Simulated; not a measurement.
# K2PtS2, revPBE: a self-consistent calculation at fixed positions

Program: an electronic-structure code (development build), plane waves with its own PAW datasets. The cell is a known structure type with other elements put in, at an estimated volume, with no exact symmetry. It was generated, and needn't be a real material.

## Input

Lengths are in Å, energies in eV and positions fractional. Keys for the starting density, mixing and convergence are left out.

```yaml
crystal:
  lattice:
    - [-0.05033185, 0.00356813, 3.70275801]
    - [4.77530141, -3.58159956, 1.78217546]
    - [4.81152774, 3.56293087, -1.91354429]
  atoms:
    - { symbol: K, position: [0.537791, 0.667652, 0.71969] }
    - { symbol: K, position: [0.549305, 0.340585, 0.312714] }
    - { symbol: Pt, position: [0.047758, 0.984739, 0.005826] }
    - { symbol: S, position: [0.697251, 0.819992, 0.238362] }
    - { symbol: S, position: [0.364501, 0.209414, 0.805791] }
kpoints:
  mp_grid: { grid: [6, 3, 3], shift: [0.0, 0.5, 0.0] }
magnetization:
  spin_polarized: false
scf:
  occupations: { method: fermi_dirac }
  lower_state_search: "off"
hamiltonian:
  pseudopotentials: { kind: paw }
  xc: revpbe
basis:
  ecutwfc: 420
```

## Result

- Free energy: -17427.8608 eV per cell, -3485.5722 eV per atom (its zero depends on the PAW datasets)
- Energy extrapolated to zero smearing: -17427.8603 eV per cell
- Valence electrons: 48
- k-points at the start of the run: 28
- Spin: not polarised

Electrons near each atom are the smooth valence density's integral over a sphere (radii in Å: K 1.40, Pt 1.40, S 1.32). The spheres may overlap, only waves up to 11 Å⁻¹ are summed, and the values aren't ionic charges.

| Atom | Electrons |
|---|---|
| K 1 | 7.85 |
| K 2 | 7.84 |
| Pt 3 | 17.19 |
| S 4 | 5.52 |
| S 5 | 5.44 |

Long-wave Fourier components of the smooth valence density, as the integral over the cell of the density times exp(-iG·r), in electrons:

| h k l | d, Å | Re | Im |
|---|---|---|---|
| 0 1 0 | 5.741 | 11.2 | 1.38 |
| 0 0 1 | 5.719 | 13.3 | -0.41 |
| 0 1 1 | 4.792 | 14.0 | 0.05 |
| 0 1 -1 | 3.574 | 17.7 | 2.24 |
| 1 0 -1 | 3.485 | 8.29 | -3.39 |
| 1 1 0 | 3.422 | 11.6 | -2.41 |
| 1 0 0 | 3.290 | -2.21 | 0.05 |
| 1 1 -1 | 3.285 | 1.28 | 0.12 |
| 0 2 1 | 2.921 | 21.8 | -0.58 |
| 0 1 2 | 2.912 | 19.4 | -1.96 |
| 0 2 0 | 2.870 | 1.97 | 2.88 |
| 0 0 2 | 2.860 | -1.82 | 2.08 |
| 1 -1 -1 | 2.746 | 13.1 | -4.57 |
| 1 0 -2 | 2.738 | 18.1 | -2.77 |

This state isn't known to be the ground state.
